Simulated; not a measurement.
# Pt2Tl4, PBE: a self-consistent calculation at fixed positions

Program: an electronic-structure code (development build), plane waves with its own PAW datasets. The cell is strained, with displaced atoms. It was generated, and needn't be a real material.

## Input

Lengths are in Å, energies in eV and positions fractional. Keys for the starting density, mixing and convergence are left out.

```yaml
crystal:
  lattice:
    - [0.100428, 0.315425, 5.888156]
    - [3.479667, -3.277134, 2.812298]
    - [3.387033, 3.284928, -2.689186]
  atoms:
    - { symbol: Pt, position: [0.187397, 0.019611, 0.005267] }
    - { symbol: Pt, position: [0.751621, 0.013367, 0.018943] }
    - { symbol: Tl, position: [0.633214, 0.47611, 0.861727] }
    - { symbol: Tl, position: [0.093993, 0.272949, 0.430232] }
    - { symbol: Tl, position: [0.394131, 0.53337, 0.24217] }
    - { symbol: Tl, position: [0.847674, 0.800971, 0.42892] }
kpoints:
  mp_grid: { grid: [4, 4, 4], shift: [0.0, 0.0, 0.5] }
magnetization:
  spin_polarized: false
scf:
  occupations: { method: fermi_dirac }
  lower_state_search: "off"
hamiltonian:
  pseudopotentials: { kind: paw }
  xc: pbe
basis:
  ecutwfc: 420
```

## Result

- Free energy: -70819.8143 eV per cell, -11803.3024 eV per atom (its zero depends on the PAW datasets)
- Energy extrapolated to zero smearing: -70819.7695 eV per cell
- Valence electrons: 88
- k-points at the start of the run: 32
- Spin: not polarised

Electrons near each atom are the smooth valence density's integral over a sphere (radii in Å: Pt 1.40, Tl 1.40). The spheres may overlap, only waves up to 11 Å⁻¹ are summed, and the values aren't ionic charges.

| Atom | Electrons |
|---|---|
| Pt 1 | 16.98 |
| Pt 2 | 17.10 |
| Tl 3 | 11.45 |
| Tl 4 | 11.48 |
| Tl 5 | 11.36 |
| Tl 6 | 11.51 |

Long-wave Fourier components of the smooth valence density, as its integral over the cell times exp(-iG·r), in electrons:

| h k l | d, Å | Re | Im |
|---|---|---|---|
| 0 1 0 | 4.849 | 11.5 | -2.86 |
| 0 0 1 | 4.846 | 18.3 | -13.0 |
| 1 0 0 | 4.713 | 5.23 | 4.86 |
| 1 1 0 | 4.535 | 9.04 | -0.80 |
| 1 0 -1 | 4.381 | -2.03 | 6.25 |
| 1 1 -1 | 4.229 | 10.5 | -5.53 |
| 0 1 1 | 3.432 | 19.8 | -3.63 |
| 0 1 -1 | 3.424 | 15.3 | -2.12 |
| 2 1 -1 | 2.929 | 4.78 | -9.72 |
| 1 0 1 | 2.850 | -13.3 | -0.12 |
| 1 -1 0 | 2.812 | 20.8 | 4.79 |
| 1 1 1 | 2.812 | 21.6 | -1.32 |
| 1 -1 -1 | 2.739 | -12.4 | -0.21 |
| 1 2 0 | 2.699 | -17.5 | 4.37 |

This state isn't known to be the ground state.
